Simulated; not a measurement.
# TiNaS2, PBE with spin-orbit coupling: a self-consistent calculation at fixed positions

Program: an electronic-structure code (development build), plane waves with its own PAW datasets. The cell is strained, with displaced atoms. It was generated, and needn't be a real material.

## Input

Lengths are in Å, energies in eV and positions fractional. Keys for the starting density, mixing and convergence are left out.

```yaml
crystal:
  lattice:
    - [1.755857, 3.020309, 0.005957]
    - [-1.747322, 3.015381, -0.006141]
    - [-1.726243, 1.003271, 6.940178]
  atoms:
    - { symbol: Ti, position: [0.00679, 0.991874, 0.019712], spin: 1, spin_axis: [0.50259, 0.86452, 0.00171] }
    - { symbol: Na, position: [0.503636, 0.013556, 0.501067] }
    - { symbol: S, position: [0.24475, 0.466004, 0.837277] }
    - { symbol: S, position: [0.759443, 0.534495, 0.184018] }
kpoints:
  mp_grid: { grid: [6, 6, 3], shift: [0.0, 0.5, 0.0] }
magnetization:
  noncollinear: true
  spin_orbit: true
scf:
  occupations: { method: methfessel_paxton, width: 0.0132 }
hamiltonian:
  pseudopotentials: { kind: paw_fr }
  xc: pbe
basis:
  ecutwfc: 420
```

## Result

- Free energy: -5794.7835 eV per cell, -1448.6959 eV per atom (its zero depends on the PAW datasets)
- Energy extrapolated to zero smearing: -5794.7835 eV per cell
- Valence electrons: 33
- k-points at the start of the run: 108
- Spin: spinor wavefunctions
- Total spin moment of the cell: about (0.5, 0.8, 0.0) μB

Electrons near each atom are the smooth valence density's integral over a sphere (radii in Å: Ti 1.40, Na 1.40, S 1.32). The spheres may overlap, only waves up to 11 Å⁻¹ are summed, and the values aren't ionic charges. The spin moments are the program's own, under a smooth weight round each atom that overlaps its neighbours', so an atom can show some of a neighbour's spin and they needn't add up to the total.

| Atom | Electrons | Spin moment (x, y, z), μB |
|---|---|---|
| Ti 1 | 11.46 | 0.29, 0.50, 0.00 |
| Na 2 | 8.22 | 0.01, 0.01, 0.00 |
| S 3 | 5.54 | 0.02, 0.03, 0.00 |
| S 4 | 5.64 | 0.03, 0.05, 0.00 |

Long-wave Fourier components of the smooth valence density, as its integral over the cell times exp(-iG·r), in electrons:

| h k l | d, Å | Re | Im |
|---|---|---|---|
| 0 0 1 | 6.946 | 7.19 | -1.58 |
| 0 0 2 | 3.473 | 11.0 | -1.55 |
| 1 0 0 | 3.004 | 0.93 | -0.16 |
| 0 1 1 | 2.992 | -0.74 | 0.18 |
| 1 1 0 | 2.987 | -0.69 | 0.79 |
| 0 1 0 | 2.911 | 8.69 | -0.18 |
| 1 0 -1 | 2.908 | 9.29 | 0.24 |
| 1 1 1 | 2.899 | 8.66 | -1.17 |
| 1 0 1 | 2.628 | 16.4 | -1.57 |
| 1 1 -1 | 2.611 | 15.6 | 0.37 |
| 0 1 2 | 2.610 | 15.5 | -2.27 |
| 0 1 -1 | 2.456 | -2.25 | 1.39 |
| 1 0 -2 | 2.446 | -2.98 | 0.94 |
| 1 1 2 | 2.444 | -2.28 | -0.37 |

This state isn't known to be the ground state.
